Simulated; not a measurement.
# CoNbSn, a composed functional: a self-consistent calculation at fixed positions

Program: an electronic-structure code (development build), plane waves with its own PAW datasets. The cell matches entry 1525308 of the Crystallography Open Database, at 1.005 times its volume per atom.

## Input

Lengths are in Å, energies in eV and positions fractional. Keys for the starting density, mixing and convergence are left out.

```yaml
crystal:
  lattice:
    - [0.0, 2.98123575, 2.98123575]
    - [2.98123575, 0.0, 2.98123575]
    - [2.98123575, 2.98123575, 0.0]
  atoms:
    - { symbol: Co, position: [0.5, 0.5, 0.5] }
    - { symbol: Nb, position: [0.25, 0.25, 0.25] }
    - { symbol: Sn, position: [0.0, 0.0, 0.0] }
kpoints:
  mp_grid: { grid: [5, 5, 5], shift: [0.0, 0.0, 0.0] }
magnetization:
  spin_polarized: false
scf:
  occupations: { method: methfessel_paxton, width: 0.1823 }
  lower_state_search: "off"
hamiltonian:
  pseudopotentials: { kind: paw }
  xc: { exchange: pbe, correlation: pbe }
basis:
  ecutwfc: 420
```

## Result

- Free energy: -15700.6280 eV per cell, -5233.5427 eV per atom (its zero depends on the PAW datasets)
- Energy extrapolated to zero smearing: -15700.6258 eV per cell
- Valence electrons: 44
- k-points at the start of the run: 10
- Spin: not polarised

Electrons near each atom are the smooth valence density's integral over a sphere (radii in Å: Co 1.39, Nb 1.40, Sn 1.40). The spheres may overlap, only waves up to 11 Å⁻¹ are summed, and the values aren't ionic charges.

| Atom | Electrons |
|---|---|
| Co 1 | 16.82 |
| Nb 2 | 11.79 |
| Sn 3 | 12.69 |

Long-wave Fourier components of the smooth valence density, as its integral over the cell times exp(-iG·r), in electrons:

| h k l | d, Å | Re | Im |
|---|---|---|---|
| 0 0 1 | 3.442 | -4.36 | -7.78 |
| 0 1 0 | 3.442 | -4.36 | -7.78 |
| 1 0 0 | 3.442 | -4.36 | -7.78 |
| 1 1 1 | 3.442 | -4.36 | 7.78 |
| 0 1 1 | 2.981 | 13.9 | 0.00 |
| 1 0 1 | 2.981 | 13.9 | 0.00 |
| 1 1 0 | 2.981 | 13.9 | 0.00 |
| 0 1 -1 | 2.108 | 19.7 | 0.00 |
| 1 0 -1 | 2.108 | 19.7 | 0.00 |
| 1 1 2 | 2.108 | 19.7 | 0.00 |
| 1 2 1 | 2.108 | 19.7 | 0.00 |
| 1 -1 0 | 2.108 | 19.7 | 0.00 |
| 2 1 1 | 2.108 | 19.7 | 0.00 |
| 0 1 2 | 1.798 | -4.18 | 2.91 |

This state isn't known to be the ground state.
